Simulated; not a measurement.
# La3InPb2O2Sr6, PBE: a self-consistent calculation at fixed positions

Program: an electronic-structure code (development build), plane waves with its own PAW datasets. The cell is a stack of two films. It was generated, and needn't be a real material.

## Input

Lengths are in Å, energies in eV and positions fractional. Keys for the starting density, mixing and convergence are left out.

```yaml
crystal:
  lattice:
    - [5.187749, 0.07282, 0.118151]
    - [0.07282, 4.904799, -0.016231]
    - [0.371385, -0.05102, 15.842466]
  atoms:
    - { symbol: La, position: [0.872441, 0.746177, 0.232725] }
    - { symbol: La, position: [0.824748, 0.215345, 0.073929] }
    - { symbol: La, position: [0.35186, 0.330395, 0.236699] }
    - { symbol: In, position: [0.380774, 0.732307, 0.087315] }
    - { symbol: Pb, position: [0.864534, 0.215306, 0.391969] }
    - { symbol: Pb, position: [0.864812, 0.240402, 0.720644] }
    - { symbol: O, position: [0.378283, 0.66387, 0.55636] }
    - { symbol: O, position: [0.373459, 0.714543, 0.880919] }
    - { symbol: Sr, position: [0.900417, 0.729933, 0.553447] }
    - { symbol: Sr, position: [0.887447, 0.781168, 0.886676] }
    - { symbol: Sr, position: [0.329126, 0.262417, 0.561059] }
    - { symbol: Sr, position: [0.373831, 0.244889, 0.882971] }
    - { symbol: Sr, position: [0.405562, 0.760676, 0.395509] }
    - { symbol: Sr, position: [0.38807, 0.739771, 0.712568] }
kpoints:
  mp_grid: { grid: [4, 4, 2], shift: [0.0, 0.0, 0.0] }
magnetization:
  spin_polarized: false
scf:
  occupations: { method: fermi_dirac }
  lower_state_search: "off"
hamiltonian:
  pseudopotentials: { kind: paw }
  xc: pbe
basis:
  ecutwfc: 420
```

## Result

- Free energy: -70567.9566 eV per cell, -5040.5683 eV per atom (its zero depends on the PAW datasets)
- Energy extrapolated to zero smearing: -70567.8122 eV per cell
- Valence electrons: 146
- k-points at the start of the run: 20
- Spin: not polarised

Electrons near each atom are the smooth valence density's integral over a sphere (radii in Å: La 1.40, In 1.40, Pb 1.40, O 0.95, Sr 1.40). The spheres may overlap, only waves up to 11 Å⁻¹ are summed, and the values aren't ionic charges.

| Atom | Electrons |
|---|---|
| La 1 | 8.34 |
| La 2 | 8.24 |
| La 3 | 8.35 |
| In 4 | 11.48 |
| Pb 5 | 12.15 |
| Pb 6 | 12.16 |
| O 7 | 5.73 |
| O 8 | 5.60 |
| Sr 9 | 8.11 |
| Sr 10 | 8.07 |
| Sr 11 | 8.42 |
| Sr 12 | 8.14 |
| Sr 13 | 8.13 |
| Sr 14 | 8.10 |

Long-wave Fourier components of the smooth valence density, as its integral over the cell times exp(-iG·r), in electrons:

| h k l | d, Å | Re | Im |
|---|---|---|---|
| 0 0 1 | 15.830 | -5.51 | 1.65 |
| 0 0 2 | 7.915 | -2.05 | -1.54 |
| 0 0 3 | 5.277 | -6.71 | -1.29 |
| 1 0 0 | 5.182 | -5.55 | -3.59 |
| 1 0 1 | 4.994 | -2.49 | -2.12 |
| 0 1 0 | 4.903 | -4.18 | 6.55 |
| 1 0 -1 | 4.859 | -8.53 | -1.27 |
| 0 1 -1 | 4.694 | 2.28 | 4.81 |
| 0 1 1 | 4.674 | 2.05 | 6.09 |
| 1 0 2 | 4.431 | -9.14 | -3.02 |
| 1 0 -2 | 4.246 | -0.94 | -8.69 |
| 0 1 -2 | 4.182 | -3.26 | 1.85 |
| 0 1 2 | 4.154 | 4.97 | 13.4 |
| 0 0 4 | 3.957 | -14.2 | -3.73 |

This state isn't known to be the ground state.
